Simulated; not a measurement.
# CdY, HSE06 with spin-orbit coupling: a self-consistent calculation at fixed positions

Program: an electronic-structure code (development build), plane waves with its own PAW datasets. The cell is a known structure type with other elements put in, at an estimated volume. It was generated, and needn't be a real material.

## Input

Lengths are in Å, energies in eV and positions fractional. Keys for the starting density, mixing and convergence are left out.

```yaml
crystal:
  lattice:
    - [3.649198, 0.0, 0.0]
    - [0.0, 3.649198, 0.0]
    - [0.0, 0.0, 3.649198]
  atoms:
    - { symbol: Cd, position: [0.0, 0.0, 0.0] }
    - { symbol: "Y", position: [0.5, 0.5, 0.5] }
kpoints:
  mp_grid: { grid: [3, 3, 3], shift: [0, 0, 0] }
magnetization:
  noncollinear: true
  spin_orbit: true
scf:
  occupations: { method: fermi_dirac }
hamiltonian:
  pseudopotentials: { kind: paw_fr }
  xc: hse06
basis:
  ecutwfc: 420
```

## Result

The hybrid ran on the mesh above. Its free energy and density were then corrected to a 5×5×5 mesh, by adding the change that a PBE run showed between the two meshes.

- Free energy: -12108.1504 eV per cell, -6054.0752 eV per atom (its zero depends on the PAW datasets)
- Valence electrons: 31
- k-points at the start of the run: 4
- Spin: spinor wavefunctions, with every site's spin moment under 0.01 μB

Electrons near each atom are the smooth valence density's integral over a sphere (radii in Å: Cd 1.40, Y 1.40). The spheres may overlap, only waves up to 11 Å⁻¹ are summed, and the values aren't ionic charges.

| Atom | Electrons |
|---|---|
| Cd 1 | 18.92 |
| Y 2 | 8.82 |

Long-wave Fourier components of the smooth valence density, as its integral over the cell times exp(-iG·r), in electrons:

| h k l | d, Å | Re | Im |
|---|---|---|---|
| 0 0 1 | 3.649 | 8.83 | 0.00 |
| 0 1 0 | 3.649 | 8.83 | 0.00 |
| 1 0 0 | 3.649 | 8.83 | 0.00 |
| 0 1 1 | 2.580 | 16.3 | 0.00 |
| 0 1 -1 | 2.580 | 16.3 | 0.00 |
| 1 0 1 | 2.580 | 16.3 | 0.00 |
| 1 0 -1 | 2.580 | 16.3 | 0.00 |
| 1 1 0 | 2.580 | 16.3 | 0.00 |
| 1 -1 0 | 2.580 | 16.3 | 0.00 |
| 1 1 1 | 2.107 | 6.51 | 0.00 |
| 1 1 -1 | 2.107 | 6.51 | 0.00 |
| 1 -1 1 | 2.107 | 6.51 | 0.00 |
| 1 -1 -1 | 2.107 | 6.51 | 0.00 |
| 0 0 2 | 1.825 | 10.5 | 0.00 |

This state isn't known to be the ground state.
